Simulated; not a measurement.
# HGeSrGa, r2SCAN: a self-consistent calculation at fixed positions

Program: an electronic-structure code (development build), plane waves with its own PAW datasets. The cell is strained, with displaced atoms. It was generated, and needn't be a real material.

## Input

Lengths are in Å, energies in eV and positions fractional. Keys for the starting density, mixing and convergence are left out.

```yaml
crystal:
  lattice:
    - [2.134998, 3.675688, -0.005913]
    - [-2.105789, 3.658824, -0.013245]
    - [0.008661, -0.013066, 5.090641]
  atoms:
    - { symbol: H, position: [0.65061, 0.674781, 0.906801] }
    - { symbol: Ge, position: [0.336066, 0.323906, 0.433619] }
    - { symbol: Sr, position: [0.991829, 0.995614, 0.001212] }
    - { symbol: Ga, position: [0.653705, 0.676739, 0.562329] }
kpoints:
  mp_grid: { grid: [5, 5, 4], shift: [0.5, 0.5, 0.0] }
magnetization:
  spin_polarized: false
scf:
  occupations: { method: cold, width: 0.0863 }
  lower_state_search: "off"
hamiltonian:
  pseudopotentials: { kind: paw }
  xc: r2scan
basis:
  ecutwfc: 500
```

## Result

- Free energy: -11666.5612 eV per cell, -2916.6403 eV per atom (its zero depends on the PAW datasets)
- Energy extrapolated to zero smearing: -11666.5612 eV per cell
- Valence electrons: 38
- k-points at the start of the run: 51
- Spin: not polarised

Electrons near each atom are the smooth valence density's integral over a sphere (radii in Å: H 0.66, Ge 1.40, Sr 1.40, Ga 1.40). The spheres may overlap, only waves up to 11 Å⁻¹ are summed, and the values aren't ionic charges.

| Atom | Electrons |
|---|---|
| H 1 | 0.69 |
| Ge 2 | 13.08 |
| Sr 3 | 8.04 |
| Ga 4 | 12.21 |

Long-wave Fourier components of the smooth valence density, as the integral over the cell of the density times exp(-iG·r), in electrons:

| h k l | d, Å | Re | Im |
|---|---|---|---|
| 0 0 1 | 5.091 | -13.5 | -0.21 |
| 1 0 0 | 3.684 | -6.13 | -0.10 |
| 1 1 0 | 3.667 | -5.42 | 0.10 |
| 0 1 0 | 3.659 | -4.06 | 0.16 |
| 1 0 1 | 2.985 | 6.96 | 1.22 |
| 1 0 -1 | 2.984 | 20.1 | 1.62 |
| 1 1 -1 | 2.983 | 6.35 | -0.55 |
| 0 1 -1 | 2.979 | 19.0 | 1.05 |
| 1 1 1 | 2.968 | 19.7 | -0.09 |
| 0 1 1 | 2.963 | 4.94 | 1.08 |
| 0 0 2 | 2.545 | 15.6 | 1.14 |
| 2 1 0 | 2.125 | 18.0 | 1.33 |
| 1 -1 0 | 2.120 | 17.9 | 0.61 |
| 1 2 0 | 2.111 | 17.8 | 0.72 |

This state isn't known to be the ground state.
